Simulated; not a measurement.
# S2C2, r2SCANh: a self-consistent calculation at fixed positions

Program: an electronic-structure code (development build), plane waves with its own PAW datasets. The cell is a known structure type with other elements put in, at an estimated volume. It was generated, and needn't be a real material.

## Input

Lengths are in Å, energies in eV and positions fractional. Keys for the starting density, mixing and convergence are left out.

```yaml
crystal:
  lattice:
    - [0.0, 3.918882, 0.0]
    - [3.398072, -1.959441, 0.0]
    - [1.131037, 1.959441, -6.396691]
  atoms:
    - { symbol: S, position: [0.0, 0.0, 0.0] }
    - { symbol: S, position: [0.0, 0.5, 0.5] }
    - { symbol: C, position: [0.5, 0.75, 0.75] }
    - { symbol: C, position: [0.5, 0.25, 0.25] }
kpoints:
  mp_grid: { grid: [3, 3, 2], shift: [0, 0, 0] }
magnetization:
  spin_polarized: false
scf:
  occupations: { method: fermi_dirac, width: 0.0981 }
hamiltonian:
  pseudopotentials: { kind: paw }
  xc: r2scanh
basis:
  ecutwfc: 500
```

## Result

The hybrid ran on the mesh above. Its free energy and density were then corrected to a 6×5×3 mesh, by adding the change that an r2SCAN run showed between the two meshes.

- Free energy: -2300.1008 eV per cell, -575.0252 eV per atom (its zero depends on the PAW datasets)
- Valence electrons: 20
- k-points at the start of the run: 10
- Spin: not polarised

Electrons near each atom are the smooth valence density's integral over a sphere (radii in Å: S 1.32, C 1.06). The spheres may overlap, only waves up to 11 Å⁻¹ are summed, and the values aren't ionic charges.

| Atom | Electrons |
|---|---|
| S 1 | 4.80 |
| S 2 | 4.80 |
| C 3 | 2.77 |
| C 4 | 2.77 |

Long-wave Fourier components of the smooth valence density, as the integral over the cell of the density times exp(-iG·r), in electrons:

| h k l | d, Å | Re | Im |
|---|---|---|---|
| 0 1 1 | 3.203 | 1.21 | 0.00 |
| 1 0 0 | 3.201 | 1.21 | 0.00 |
| 1 -1 1 | 3.201 | 1.21 | 0.00 |
| 0 0 2 | 3.198 | 1.21 | 0.00 |
| 0 1 -1 | 2.773 | 7.81 | 0.00 |
| 1 0 2 | 2.771 | 7.79 | 0.00 |
| 1 -1 -1 | 2.771 | 7.80 | 0.00 |
| 1 1 1 | 1.961 | 3.16 | 0.00 |
| 1 -2 0 | 1.961 | 3.17 | 0.00 |
| 2 -1 1 | 1.959 | 3.15 | 0.00 |
| 0 1 3 | 1.959 | 3.15 | 0.00 |
| 1 0 -2 | 1.959 | 3.15 | 0.00 |
| 1 -1 3 | 1.959 | 3.15 | 0.00 |
| 0 2 0 | 1.673 | -0.70 | 0.00 |

This state isn't known to be the ground state.
